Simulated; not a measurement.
# Ti2O4, r2SCAN0: a self-consistent calculation at fixed positions

Program: an electronic-structure code (development build), plane waves with its own PAW datasets. The cell is strained, with displaced atoms. It was generated, and needn't be a real material.

## Input

Lengths are in Å, energies in eV and positions fractional. Keys for the starting density, mixing and convergence are left out.

```yaml
crystal:
  lattice:
    - [-1.87196396, 1.91387127, 4.75483025]
    - [1.94181452, -1.90487612, 4.77901884]
    - [1.8729765, 1.90588866, -4.75125489]
  atoms:
    - { symbol: Ti, position: [0.99213579, 0.00388056, 0.99223453], spin: 1.0 }
    - { symbol: Ti, position: [0.74770265, 0.25974146, 0.50174377], spin: 1.0 }
    - { symbol: O, position: [0.17588654, 0.16625936, 0.98745817] }
    - { symbol: O, position: [0.93203463, 0.43516645, 0.51851056] }
    - { symbol: O, position: [0.57683908, 0.07808165, 0.50808239] }
    - { symbol: O, position: [0.83379393, 0.82492082, 0.0125031] }
kpoints:
  mp_grid: { grid: [3, 3, 4], shift: [0, 0, 0] }
magnetization:
  spin_polarized: true
scf:
  occupations: { method: fermi_dirac }
hamiltonian:
  pseudopotentials: { kind: paw }
  xc: r2scan0
basis:
  ecutwfc: 500
```

## Result

The hybrid ran on the mesh above. Its free energy and density were then corrected to a 5×5×7 mesh, by adding the change that an r2SCAN run showed between the two meshes.

- Free energy: -7283.6270 eV per cell, -1213.9378 eV per atom (its zero depends on the PAW datasets)
- Valence electrons: 48
- k-points at the start of the run: 19
- Spin: collinear, with every site's spin moment under 0.01 μB

Electrons near each atom are the smooth valence density's integral over a sphere (radii in Å: Ti 1.40, O 0.95). The spheres may overlap, only waves up to 11 Å⁻¹ are summed, and the values aren't ionic charges.

| Atom | Electrons |
|---|---|
| Ti 1 | 12.83 |
| Ti 2 | 12.99 |
| O 3 | 5.97 |
| O 4 | 6.01 |
| O 5 | 5.95 |
| O 6 | 5.96 |

Long-wave Fourier components of the smooth valence density, as its integral over the cell times exp(-iG·r), in electrons:

| h k l | d, Å | Re | Im |
|---|---|---|---|
| 1 1 -1 | 4.766 | -0.19 | 0.22 |
| 0 1 0 | 3.559 | 12.1 | -12.3 |
| 1 0 0 | 3.548 | 12.7 | 12.6 |
| 0 1 -1 | 3.543 | 12.1 | 12.1 |
| 1 0 -1 | 3.524 | 12.4 | -12.7 |
| 0 0 1 | 2.700 | 0.00 | 1.10 |
| 1 -1 0 | 2.698 | -0.02 | -0.62 |
| 1 2 -1 | 2.459 | -1.48 | -2.31 |
| 2 1 -1 | 2.445 | -1.85 | 2.21 |
| 1 2 -2 | 2.441 | -2.69 | 1.08 |
| 2 1 -2 | 2.424 | -1.09 | -1.70 |
| 2 2 -2 | 2.383 | 7.14 | -0.73 |
| 1 1 0 | 2.361 | 2.78 | 0.21 |
| 0 2 -1 | 2.357 | 2.41 | -1.47 |

This state isn't known to be the ground state. A hybrid can settle in a wrong state on a partly filled d or f shell, so these values are doubtful.
